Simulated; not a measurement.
# TiCs2Cl6C, PBE: a self-consistent calculation at fixed positions

Program: an electronic-structure code (development build), plane waves with its own PAW datasets. The cell is a crystal's, with a point defect. It was generated, and needn't be a real material.

## Input

Lengths are in Å, energies in eV and positions fractional. Keys for the starting density, mixing and convergence are left out.

```yaml
crystal:
  lattice:
    - [0.192974, 4.86878, 5.254475]
    - [5.194305, 0.139939, 5.307511]
    - [5.237324, 4.964835, 0.09692]
  atoms:
    - { symbol: Ti, position: [0.002803, 0.990364, 0.011487] }
    - { symbol: Cs, position: [0.259875, 0.226943, 0.241855] }
    - { symbol: Cs, position: [0.743423, 0.76475, 0.748234] }
    - { symbol: Cl, position: [0.759206, 0.226633, 0.242074] }
    - { symbol: Cl, position: [0.22275, 0.767587, 0.23806] }
    - { symbol: Cl, position: [0.214401, 0.773734, 0.780619] }
    - { symbol: Cl, position: [0.777616, 0.209167, 0.775093] }
    - { symbol: Cl, position: [0.236463, 0.23811, 0.762631] }
    - { symbol: Cl, position: [0.765935, 0.767791, 0.23201] }
    - { symbol: C, position: [0.522965, 0.518369, 0.495532] }
kpoints:
  mp_grid: { grid: [3, 3, 3], shift: [0.5, 0.0, 0.5] }
magnetization:
  spin_polarized: false
scf:
  occupations: { method: fermi_dirac }
  lower_state_search: "off"
hamiltonian:
  pseudopotentials: { kind: paw }
  xc: pbe
basis:
  ecutwfc: 420
```

## Result

- Free energy: -20577.0073 eV per cell, -2057.7007 eV per atom (its zero depends on the PAW datasets)
- Energy extrapolated to zero smearing: -20576.8503 eV per cell
- Valence electrons: 76
- k-points at the start of the run: 14
- Spin: not polarised

Electrons near each atom are the smooth valence density's integral over a sphere (radii in Å: Ti 1.40, Cs 1.40, Cl 1.28, C 1.06). The spheres may overlap, only waves up to 11 Å⁻¹ are summed, and the values aren't ionic charges.

| Atom | Electrons |
|---|---|
| Ti 1 | 11.28 |
| Cs 2 | 6.70 |
| Cs 3 | 6.70 |
| Cl 4 | 6.23 |
| Cl 5 | 6.30 |
| Cl 6 | 6.26 |
| Cl 7 | 6.27 |
| Cl 8 | 6.21 |
| Cl 9 | 6.23 |
| C 10 | 2.92 |

Long-wave Fourier components of the smooth valence density, as its integral over the cell times exp(-iG·r), in electrons:

| h k l | d, Å | Re | Im |
|---|---|---|---|
| 1 1 1 | 6.006 | 9.58 | 0.43 |
| 0 0 1 | 5.863 | 10.9 | -0.91 |
| 0 1 0 | 5.780 | 13.2 | 1.09 |
| 1 0 0 | 5.708 | 10.8 | 0.43 |
| 1 1 0 | 5.231 | 12.2 | 1.43 |
| 0 1 1 | 5.113 | 12.6 | 0.05 |
| 1 0 1 | 4.843 | 12.6 | -0.78 |
| 1 2 1 | 3.710 | 10.4 | 1.08 |
| 1 0 -1 | 3.605 | 10.5 | -1.06 |
| 1 1 2 | 3.602 | 10.5 | -0.03 |
| 2 1 1 | 3.567 | 10.3 | -0.31 |
| 0 1 -1 | 3.540 | 10.4 | 0.66 |
| 1 -1 0 | 3.436 | 10.4 | -0.97 |
| 2 2 1 | 3.171 | 6.20 | 1.50 |

This state isn't known to be the ground state.
